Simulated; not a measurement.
# RbPt2Ge2, a composed functional: a self-consistent calculation at fixed positions

Program: an electronic-structure code (development build), plane waves with its own PAW datasets. The cell is a known structure type with other elements put in, then strained and with its atoms displaced. It was generated, and needn't be a real material.

## Input

Lengths are in Å, energies in eV and positions fractional. Keys for the starting density, mixing and convergence are left out.

```yaml
crystal:
  lattice:
    - [0.002788, 4.53662, -0.034484]
    - [4.501193, 0.002788, -0.054112]
    - [2.323359, 2.315185, -6.063625]
  atoms:
    - { symbol: Rb, position: [0.0663, 0.024931, 0.967916] }
    - { symbol: Pt, position: [0.784029, 0.228804, 0.474117] }
    - { symbol: Pt, position: [0.289674, 0.754719, 0.484259] }
    - { symbol: Ge, position: [0.322375, 0.348695, 0.330656] }
    - { symbol: Ge, position: [0.66464, 0.741471, 0.655652] }
kpoints:
  mp_grid: { grid: [3, 3, 2], shift: [0, 0, 0] }
magnetization:
  spin_polarized: false
scf:
  occupations: { method: fermi_dirac }
hamiltonian:
  pseudopotentials: { kind: paw }
  xc: { exchange: pbe, correlation: pbe, exx: { coeff: 0.054 } }
basis:
  ecutwfc: 420
```

## Result

The hybrid ran on the mesh above. Its free energy and density were then corrected to a 4×4×3 mesh, by adding the change that a PBE run showed between the two meshes.

- Free energy: -36904.2575 eV per cell, -7380.8515 eV per atom (its zero depends on the PAW datasets)
- Valence electrons: 73
- k-points at the start of the run: 10
- Spin: not polarised

Electrons near each atom are the smooth valence density's integral over a sphere (radii in Å: Rb 1.40, Pt 1.40, Ge 1.40). The spheres may overlap, only waves up to 11 Å⁻¹ are summed, and the values aren't ionic charges.

| Atom | Electrons |
|---|---|
| Rb 1 | 7.48 |
| Pt 2 | 17.39 |
| Pt 3 | 17.14 |
| Ge 4 | 13.32 |
| Ge 5 | 13.60 |

Long-wave Fourier components of the smooth valence density, as its integral over the cell times exp(-iG·r), in electrons:

| h k l | d, Å | Re | Im |
|---|---|---|---|
| 0 0 1 | 6.018 | -37.3 | -3.24 |
| 1 0 1 | 4.266 | -4.28 | -2.33 |
| 0 1 1 | 4.249 | -11.2 | 3.07 |
| 1 0 0 | 4.224 | -5.93 | -2.68 |
| 0 1 0 | 4.183 | 0.78 | 1.29 |
| 1 1 1 | 3.196 | 0.66 | -4.44 |
| 1 -1 0 | 3.193 | 1.04 | 11.7 |
| 0 1 2 | 3.031 | 25.9 | -1.72 |
| 1 0 2 | 3.028 | 21.6 | 2.32 |
| 0 0 2 | 3.009 | 15.9 | 6.43 |
| 1 0 -1 | 2.983 | 22.2 | -2.34 |
| 0 1 -1 | 2.960 | 20.4 | -7.27 |
| 1 1 2 | 2.856 | 17.7 | 2.04 |
| 1 -1 -1 | 2.828 | 15.3 | -12.0 |

This state isn't known to be the ground state.
